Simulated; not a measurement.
# Mo2O2Br2, PBE +U: a self-consistent calculation at fixed positions

Program: an electronic-structure code (development build), plane waves with its own PAW datasets. The cell is a known structure type with other elements put in, then strained and with its atoms displaced. It was generated, and needn't be a real material.

## Input

Lengths are in Å, energies in eV and positions fractional. Keys for the starting density, mixing and convergence are left out.

```yaml
crystal:
  lattice:
    - [4.021018, 0.084156, -0.036002]
    - [0.07535, 3.577263, -0.033338]
    - [-0.080349, -0.083098, 8.393449]
  atoms:
    - { symbol: Mo, position: [0.283391, 0.22822, 0.093798] }
    - { symbol: Mo, position: [0.773462, 0.760504, 0.901086] }
    - { symbol: O, position: [0.239654, 0.780838, 0.978641] }
    - { symbol: O, position: [0.725341, 0.237994, 0.04662] }
    - { symbol: Br, position: [0.247653, 0.745187, 0.327137] }
    - { symbol: Br, position: [0.728267, 0.238279, 0.66309] }
kpoints:
  mp_grid: { grid: [5, 5, 2], shift: [0.5, 0.0, 0.5] }
magnetization:
  spin_polarized: true
scf:
  occupations: { method: gaussian, width: 0.042 }
hamiltonian:
  pseudopotentials: { kind: paw }
  xc: pbe
  hubbard:
    projectors: all-electron-ortho-atomic
    sites:
      - { species: Mo, l: d, u_eff: 3.93 }
      - { species: O, l: p, u_eff: 0.0 }
    v: [{ species: [Mo, O], l: [d, p], v: 1.57, r_cut: 2.196 }]
basis:
  ecutwfc: 420
```

## Result

- Free energy: -16608.2341 eV per cell, -2768.0390 eV per atom (its zero depends on the PAW datasets)
- Energy extrapolated to zero smearing: -16608.2341 eV per cell
- Valence electrons: 54
- k-points at the start of the run: 25
- Spin: collinear
- Total spin moment of the cell: about 0.0 μB

Electrons near each atom are the smooth valence density's integral over a sphere (radii in Å: Mo 1.40, O 0.95, Br 1.40). The spheres may overlap, only waves up to 11 Å⁻¹ are summed, and the values aren't ionic charges. The spin moments are the program's own, from other spheres that don't overlap.

| Atom | Electrons | Spin moment, μB |
|---|---|---|
| Mo 1 | 13.24 | -1.24 |
| Mo 2 | 12.62 | 1.48 |
| O 3 | 5.89 | -0.01 |
| O 4 | 5.85 | -0.05 |
| Br 5 | 6.14 | 0.00 |
| Br 6 | 6.10 | -0.01 |

Long-wave Fourier components of the smooth valence density, as its integral over the cell times exp(-iG·r), in electrons:

| h k l | d, Å | Re | Im |
|---|---|---|---|
| 0 0 1 | 8.391 | 25.9 | -0.79 |
| 0 0 2 | 4.196 | 11.6 | -1.55 |
| 1 0 0 | 4.018 | -1.55 | -0.03 |
| 1 0 -1 | 3.649 | 14.1 | -2.09 |
| 1 0 1 | 3.599 | -15.2 | 1.11 |
| 0 1 0 | 3.574 | 3.33 | -0.05 |
| 0 1 -1 | 3.311 | 8.15 | 0.08 |
| 0 1 1 | 3.267 | -2.97 | 0.11 |
| 1 0 -2 | 2.928 | 5.30 | -4.04 |
| 1 0 2 | 2.876 | -6.02 | 2.47 |
| 0 0 3 | 2.797 | 8.24 | -1.32 |
| 0 1 -2 | 2.746 | 22.1 | 0.43 |
| 1 1 0 | 2.728 | -0.89 | 3.03 |
| 0 1 2 | 2.696 | -18.4 | -0.75 |

This state isn't known to be the ground state.
